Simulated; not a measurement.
# La2FeAs2O2, HSE06: a self-consistent calculation at fixed positions

Program: an electronic-structure code (development build), plane waves with its own PAW datasets. The cell is a crystal's, with a point defect. It was generated, and needn't be a real material.

## Input

Lengths are in Å, energies in eV and positions fractional. Keys for the starting density, mixing and convergence are left out.

```yaml
crystal:
  lattice:
    - [4.077375, -0.017729, -0.03232]
    - [-0.017729, 4.054121, 0.149143]
    - [-0.070007, 0.323058, 8.962242]
  atoms:
    - { symbol: La, position: [0.246948, 0.272031, 0.152588] }
    - { symbol: La, position: [0.728105, 0.777032, 0.828667] }
    - { symbol: Fe, position: [0.249945, 0.752526, 0.482859] }
    - { symbol: As, position: [0.270926, 0.226815, 0.637389] }
    - { symbol: As, position: [0.757443, 0.720749, 0.350502] }
    - { symbol: O, position: [0.78556, 0.296909, 0.057599] }
    - { symbol: O, position: [0.216739, 0.776271, 0.004654] }
kpoints:
  mp_grid: { grid: [3, 3, 1], shift: [0, 0, 0] }
magnetization:
  spin_polarized: false
scf:
  occupations: { method: fermi_dirac }
hamiltonian:
  pseudopotentials: { kind: paw }
  xc: hse06
basis:
  ecutwfc: 420
```

## Result

The hybrid ran on the mesh above. Its free energy and density were then corrected to a 5×5×2 mesh, by adding the change that a PBE run showed between the two meshes.

- Free energy: -27841.6823 eV per cell, -3977.3832 eV per atom (its zero depends on the PAW datasets)
- Valence electrons: 80
- k-points at the start of the run: 5
- Spin: not polarised

Electrons near each atom are the smooth valence density's integral over a sphere (radii in Å: La 1.40, Fe 1.40, As 1.40, O 0.95). The spheres may overlap, only waves up to 11 Å⁻¹ are summed, and the values aren't ionic charges.

| Atom | Electrons |
|---|---|
| La 1 | 8.42 |
| La 2 | 8.01 |
| Fe 3 | 15.67 |
| As 4 | 14.06 |
| As 5 | 14.01 |
| O 6 | 5.74 |
| O 7 | 5.66 |

Long-wave Fourier components of the smooth valence density, as its integral over the cell times exp(-iG·r), in electrons:

| h k l | d, Å | Re | Im |
|---|---|---|---|
| 0 0 1 | 8.944 | -11.4 | -4.04 |
| 0 0 2 | 4.472 | 11.4 | -2.41 |
| 1 0 0 | 4.077 | 0.58 | -13.3 |
| 0 1 0 | 4.046 | -0.68 | 13.0 |
| 0 1 1 | 3.791 | 7.60 | -7.15 |
| 1 0 -1 | 3.731 | -6.37 | 15.0 |
| 1 0 1 | 3.688 | 11.4 | 9.45 |
| 0 1 -1 | 3.590 | -8.93 | -16.6 |
| 0 1 2 | 3.115 | -32.4 | 9.22 |
| 1 0 -2 | 3.036 | 23.6 | -15.1 |
| 1 0 2 | 2.990 | -19.1 | -13.9 |
| 0 0 3 | 2.981 | 6.11 | -7.39 |
| 0 1 -2 | 2.897 | 30.5 | 11.3 |
| 1 -1 0 | 2.883 | 6.40 | -5.34 |

This state isn't known to be the ground state.
